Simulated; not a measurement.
# Ti2N2Br2, PBE +U: a self-consistent calculation at fixed positions

Program: an electronic-structure code (development build), plane waves with its own PAW datasets. The cell is strained, with displaced atoms. It was generated, and needn't be a real material.

## Input

Lengths are in Å, energies in eV and positions fractional. Keys for the starting density, mixing and convergence are left out.

```yaml
crystal:
  lattice:
    - [3.899511, 0.020669, 0.007577]
    - [0.017627, 3.330611, -0.015234]
    - [0.016076, -0.0379, 8.397775]
  atoms:
    - { symbol: Ti, position: [0.005787, 0.479032, 0.083771], spin: 1, spin_axis: [-0.23314, 0.47626, 0.84784] }
    - { symbol: Ti, position: [0.494148, 0.995371, 0.915831], spin: 1, spin_axis: [0.56402, 0.19346, -0.80278] }
    - { symbol: "N", position: [0.002586, 0.99945, 0.943967] }
    - { symbol: "N", position: [0.505079, 0.502949, 0.050823] }
    - { symbol: Br, position: [0.021617, 0.975539, 0.333746] }
    - { symbol: Br, position: [0.502185, 0.484437, 0.668189] }
kpoints:
  mp_grid: { grid: [5, 5, 2], shift: [0.5, 0.5, 0.0] }
magnetization:
  noncollinear: true
  spin_orbit: false
scf:
  occupations: { method: fermi_dirac }
hamiltonian:
  pseudopotentials: { kind: paw }
  xc: pbe
  hubbard:
    projectors: all-electron-ortho-atomic
    sites: [{ species: Ti, l: d, u_eff: 1.46 }]
basis:
  ecutwfc: 420
```

## Result

- Free energy: -11339.0833 eV per cell, -1889.8472 eV per atom (its zero depends on the PAW datasets)
- Energy extrapolated to zero smearing: -11339.0831 eV per cell
- Valence electrons: 48
- k-points at the start of the run: 50
- Spin: spinor wavefunctions, with every site's spin moment under 0.01 μB

Electrons near each atom are the smooth valence density's integral over a sphere (radii in Å: Ti 1.40, N 1.02, Br 1.40). The spheres may overlap, only waves up to 11 Å⁻¹ are summed, and the values aren't ionic charges.

| Atom | Electrons |
|---|---|
| Ti 1 | 11.55 |
| Ti 2 | 11.62 |
| N 3 | 5.03 |
| N 4 | 5.04 |
| Br 5 | 6.07 |
| Br 6 | 6.08 |

Eigenvalues of the Hubbard occupation matrices (spin and orbital together):

- Ti 1 3d: 0.18 0.18 0.19 0.19 0.20 0.20 0.31 0.31 0.36 0.36
- Ti 2 3d: 0.18 0.18 0.19 0.19 0.20 0.20 0.31 0.31 0.36 0.36

Long-wave Fourier components of the smooth valence density, as the integral over the cell of the density times exp(-iG·r), in electrons:

| h k l | d, Å | Re | Im |
|---|---|---|---|
| 0 0 1 | 8.398 | 21.8 | 0.21 |
| 0 0 2 | 4.199 | 10.7 | 0.30 |
| 1 0 0 | 3.899 | -0.04 | -1.07 |
| 1 0 1 | 3.542 | -0.47 | -12.1 |
| 1 0 -1 | 3.531 | 0.35 | 11.6 |
| 0 1 0 | 3.330 | 0.04 | -0.53 |
| 0 1 -1 | 3.106 | -0.12 | -5.10 |
| 0 1 1 | 3.086 | 0.08 | 3.76 |
| 1 0 2 | 2.863 | 0.39 | -3.58 |
| 1 0 -2 | 2.852 | -0.47 | 3.49 |
| 0 0 3 | 2.799 | 8.50 | 0.08 |
| 0 1 -2 | 2.621 | 1.24 | -18.9 |
| 0 1 2 | 2.598 | -1.37 | 18.0 |
| 1 1 0 | 2.546 | -2.53 | -1.00 |

This state isn't known to be the ground state.
